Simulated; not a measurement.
# CuI, PBE with spin-orbit coupling: a self-consistent calculation at fixed positions

Program: an electronic-structure code (development build), plane waves with its own PAW datasets. The cell is a known structure type with other elements put in, at an estimated volume. It was generated, and needn't be a real material.

## Input

Lengths are in Å, energies in eV and positions fractional. Keys for the starting density, mixing and convergence are left out.

```yaml
crystal:
  lattice:
    - [3.836345, 0.0, 0.0]
    - [0.0, 3.836345, 0.0]
    - [0.0, 0.0, 3.836345]
  atoms:
    - { symbol: Cu, position: [0.0, 0.0, 0.0] }
    - { symbol: I, position: [0.5, 0.5, 0.5] }
kpoints:
  mp_grid: { grid: [5, 5, 5], shift: [0.0, 0.0, 0.0] }
magnetization:
  noncollinear: true
  spin_orbit: true
scf:
  occupations: { method: fermi_dirac }
hamiltonian:
  pseudopotentials: { kind: paw_fr }
  xc: pbe
basis:
  ecutwfc: 420
```

## Result

- Free energy: -14140.2675 eV per cell, -7070.1338 eV per atom (its zero depends on the PAW datasets)
- Energy extrapolated to zero smearing: -14140.2579 eV per cell
- Valence electrons: 36
- k-points at the start of the run: 10
- Spin: spinor wavefunctions, with every site's spin moment under 0.01 μB

Electrons near each atom are the smooth valence density's integral over a sphere (radii in Å: Cu 1.40, I 1.40). The spheres may overlap, only waves up to 11 Å⁻¹ are summed, and the values aren't ionic charges.

| Atom | Electrons |
|---|---|
| Cu 1 | 17.92 |
| I 2 | 14.93 |

Long-wave Fourier components of the smooth valence density, as its integral over the cell times exp(-iG·r), in electrons:

| h k l | d, Å | Re | Im |
|---|---|---|---|
| 0 0 1 | 3.836 | 3.80 | 0.00 |
| 0 1 0 | 3.836 | 3.80 | 0.00 |
| 1 0 0 | 3.836 | 3.80 | 0.00 |
| 0 1 1 | 2.713 | 23.1 | 0.00 |
| 0 1 -1 | 2.713 | 23.1 | 0.00 |
| 1 0 1 | 2.713 | 23.1 | 0.00 |
| 1 0 -1 | 2.713 | 23.1 | 0.00 |
| 1 1 0 | 2.713 | 23.1 | 0.00 |
| 1 -1 0 | 2.713 | 23.1 | 0.00 |
| 1 1 1 | 2.215 | 5.02 | 0.00 |
| 1 1 -1 | 2.215 | 5.02 | 0.00 |
| 1 -1 1 | 2.215 | 5.02 | 0.00 |
| 1 -1 -1 | 2.215 | 5.02 | 0.00 |
| 0 0 2 | 1.918 | 17.2 | 0.00 |

This state isn't known to be the ground state.
